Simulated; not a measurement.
# Au4Se8Ca4, a composed functional: a self-consistent calculation at fixed positions

Program: an electronic-structure code (development build), plane waves with its own PAW datasets. The cell is a known structure type with other elements put in, at an estimated volume. It was generated, and needn't be a real material.

## Input

Lengths are in Å, energies in eV and positions fractional. Keys for the starting density, mixing and convergence are left out.

```yaml
crystal:
  lattice:
    - [7.049869, 0.0, 0.0]
    - [0.0, 8.444515, 0.0]
    - [-1.781234, 0.0, 6.542483]
  atoms:
    - { symbol: Au, position: [0.2176, 0.6311, 0.0087] }
    - { symbol: Au, position: [0.7824, 0.1311, 0.4913] }
    - { symbol: Au, position: [0.7824, 0.3689, 0.9913] }
    - { symbol: Au, position: [0.2176, 0.8689, 0.5087] }
    - { symbol: Se, position: [0.4157, 0.8314, 0.2506] }
    - { symbol: Se, position: [0.5843, 0.3314, 0.2494] }
    - { symbol: Se, position: [0.5843, 0.1686, 0.7494] }
    - { symbol: Se, position: [0.4157, 0.6686, 0.7506] }
    - { symbol: Ca, position: [0.275, 0.366, 0.488] }
    - { symbol: Ca, position: [0.725, 0.866, 0.012] }
    - { symbol: Ca, position: [0.725, 0.634, 0.512] }
    - { symbol: Ca, position: [0.275, 0.134, 0.988] }
    - { symbol: Se, position: [0.9795, 0.5764, 0.2122] }
    - { symbol: Se, position: [0.0205, 0.0764, 0.2878] }
    - { symbol: Se, position: [0.0205, 0.4236, 0.7878] }
    - { symbol: Se, position: [0.9795, 0.9236, 0.7122] }
kpoints:
  mp_grid: { grid: [3, 2, 3], shift: [0.5, 0.0, 0.5] }
magnetization:
  spin_polarized: false
scf:
  occupations: { method: fermi_dirac }
  lower_state_search: "off"
hamiltonian:
  pseudopotentials: { kind: paw }
  xc: { exchange: { rpbe: 0.18, pbe: 0.82 }, correlation: lyp }
basis:
  ecutwfc: 420
```

## Result

- Free energy: -103598.0060 eV per cell, -6474.8754 eV per atom (its zero depends on the PAW datasets)
- Energy extrapolated to zero smearing: -103597.8754 eV per cell
- Valence electrons: 244
- k-points at the start of the run: 10
- Spin: not polarised

Electrons near each atom are the smooth valence density's integral over a sphere (radii in Å: Au 1.40, Se 1.40, Ca 1.40). The spheres may overlap, only waves up to 11 Å⁻¹ are summed, and the values aren't ionic charges.

| Atom | Electrons |
|---|---|
| Au 1 | 18.00 |
| Au 2 | 18.00 |
| Au 3 | 18.00 |
| Au 4 | 18.00 |
| Se 5 | 15.17 |
| Se 6 | 15.17 |
| Se 7 | 15.17 |
| Se 8 | 15.17 |
| Ca 9 | 8.40 |
| Ca 10 | 8.40 |
| Ca 11 | 8.40 |
| Ca 12 | 8.40 |
| Se 13 | 15.20 |
| Se 14 | 15.20 |
| Se 15 | 15.20 |
| Se 16 | 15.20 |

Long-wave Fourier components of the smooth valence density, as its integral over the cell times exp(-iG·r), in electrons:

| h k l | d, Å | Re | Im |
|---|---|---|---|
| 1 0 0 | 6.802 | 16.1 | 0.00 |
| 1 1 0 | 5.297 | 44.3 | 0.00 |
| 1 -1 0 | 5.297 | -44.3 | 0.00 |
| 0 1 1 | 5.172 | -34.3 | 0.00 |
| 0 1 -1 | 5.172 | -34.3 | 0.00 |
| 1 1 -1 | 4.603 | -6.79 | 0.00 |
| 1 -1 -1 | 4.603 | -6.79 | 0.00 |
| 0 2 0 | 4.222 | -4.89 | 0.00 |
| 1 1 1 | 3.758 | -34.7 | 0.00 |
| 1 -1 1 | 3.758 | -34.7 | 0.00 |
| 1 2 0 | 3.587 | 48.9 | 0.00 |
| 1 -2 0 | 3.587 | 48.9 | 0.00 |
| 0 2 1 | 3.548 | 1.72 | 0.00 |
| 0 2 -1 | 3.548 | -1.72 | 0.00 |

This state isn't known to be the ground state.
